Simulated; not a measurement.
# Ta2K4S8Ag2, r2SCAN: a self-consistent calculation at fixed positions

Program: an electronic-structure code (development build), plane waves with its own PAW datasets. The cell is a known structure type with other elements put in, at an estimated volume, with no exact symmetry. It was generated, and needn't be a real material.

## Input

Lengths are in Å, energies in eV and positions fractional. Keys for the starting density, mixing and convergence are left out.

```yaml
crystal:
  lattice:
    - [-5.74083772, 0.00568882, -0.0088646]
    - [2.88734741, 0.01147288, 11.01764679]
    - [2.86408715, 6.41269377, 0.01277653]
  atoms:
    - { symbol: Ta, position: [0.366872, 0.7505, 0.734896] }
    - { symbol: Ta, position: [0.639569, 0.253826, 0.252593] }
    - { symbol: K, position: [0.551086, 0.108859, 0.761654] }
    - { symbol: K, position: [0.18625, 0.378901, 0.754245] }
    - { symbol: K, position: [0.429658, 0.894361, 0.22864] }
    - { symbol: K, position: [0.796948, 0.620462, 0.239841] }
    - { symbol: S, position: [0.237594, 0.129541, 0.029799] }
    - { symbol: S, position: [0.880743, 0.127399, 0.442677] }
    - { symbol: S, position: [0.578507, 0.378107, 0.467443] }
    - { symbol: S, position: [0.810729, 0.367061, 0.051516] }
    - { symbol: S, position: [0.751129, 0.869008, 0.955896] }
    - { symbol: S, position: [0.123932, 0.87262, 0.544998] }
    - { symbol: S, position: [0.469648, 0.628198, 0.556161] }
    - { symbol: S, position: [0.206847, 0.638627, 0.94807] }
    - { symbol: Ag, position: [0.859209, 0.763664, 0.73768] }
    - { symbol: Ag, position: [0.111033, 0.237444, 0.238587] }
kpoints:
  mp_grid: { grid: [4, 2, 3], shift: [0.5, 0.5, 0.5] }
magnetization:
  spin_polarized: false
scf:
  occupations: { method: cold, width: 0.0963 }
  lower_state_search: "off"
hamiltonian:
  pseudopotentials: { kind: paw }
  xc: r2scan
basis:
  ecutwfc: 500
```

## Result

- Free energy: -48530.9610 eV per cell, -3033.1851 eV per atom (its zero depends on the PAW datasets)
- Energy extrapolated to zero smearing: -48530.9610 eV per cell
- Valence electrons: 148
- k-points at the start of the run: 12
- Spin: not polarised

Electrons near each atom are the smooth valence density's integral over a sphere (radii in Å: Ta 1.40, K 1.40, S 1.32, Ag 1.40). The spheres may overlap, only waves up to 11 Å⁻¹ are summed, and the values aren't ionic charges.

| Atom | Electrons |
|---|---|
| Ta 1 | 11.78 |
| Ta 2 | 11.64 |
| K 3 | 7.84 |
| K 4 | 7.83 |
| K 5 | 7.84 |
| K 6 | 7.82 |
| S 7 | 5.43 |
| S 8 | 5.56 |
| S 9 | 5.36 |
| S 10 | 5.57 |
| S 11 | 5.51 |
| S 12 | 5.58 |
| S 13 | 5.52 |
| S 14 | 5.51 |
| Ag 15 | 18.37 |
| Ag 16 | 18.30 |

Long-wave Fourier components of the smooth valence density, as the integral over the cell of the density times exp(-iG·r), in electrons:

| h k l | d, Å | Re | Im |
|---|---|---|---|
| 0 1 0 | 11.013 | 3.87 | 0.18 |
| 0 0 1 | 6.415 | 1.11 | 0.83 |
| 0 1 1 | 5.550 | -41.3 | -2.85 |
| 0 1 -1 | 5.537 | 43.9 | -2.78 |
| 0 2 0 | 5.507 | -51.5 | 0.76 |
| 1 -1 0 | 5.104 | 4.65 | 1.90 |
| 1 0 0 | 5.099 | 2.91 | 2.91 |
| 1 -1 -1 | 5.099 | -2.55 | -0.47 |
| 1 0 -1 | 5.090 | 1.47 | 0.79 |
| 1 -2 -1 | 4.271 | -14.3 | -2.14 |
| 1 -2 0 | 4.271 | -12.2 | -3.02 |
| 1 1 0 | 4.264 | -10.2 | -5.13 |
| 1 1 -1 | 4.255 | 12.9 | 2.44 |
| 0 2 1 | 4.184 | -4.52 | -1.06 |

This state isn't known to be the ground state.
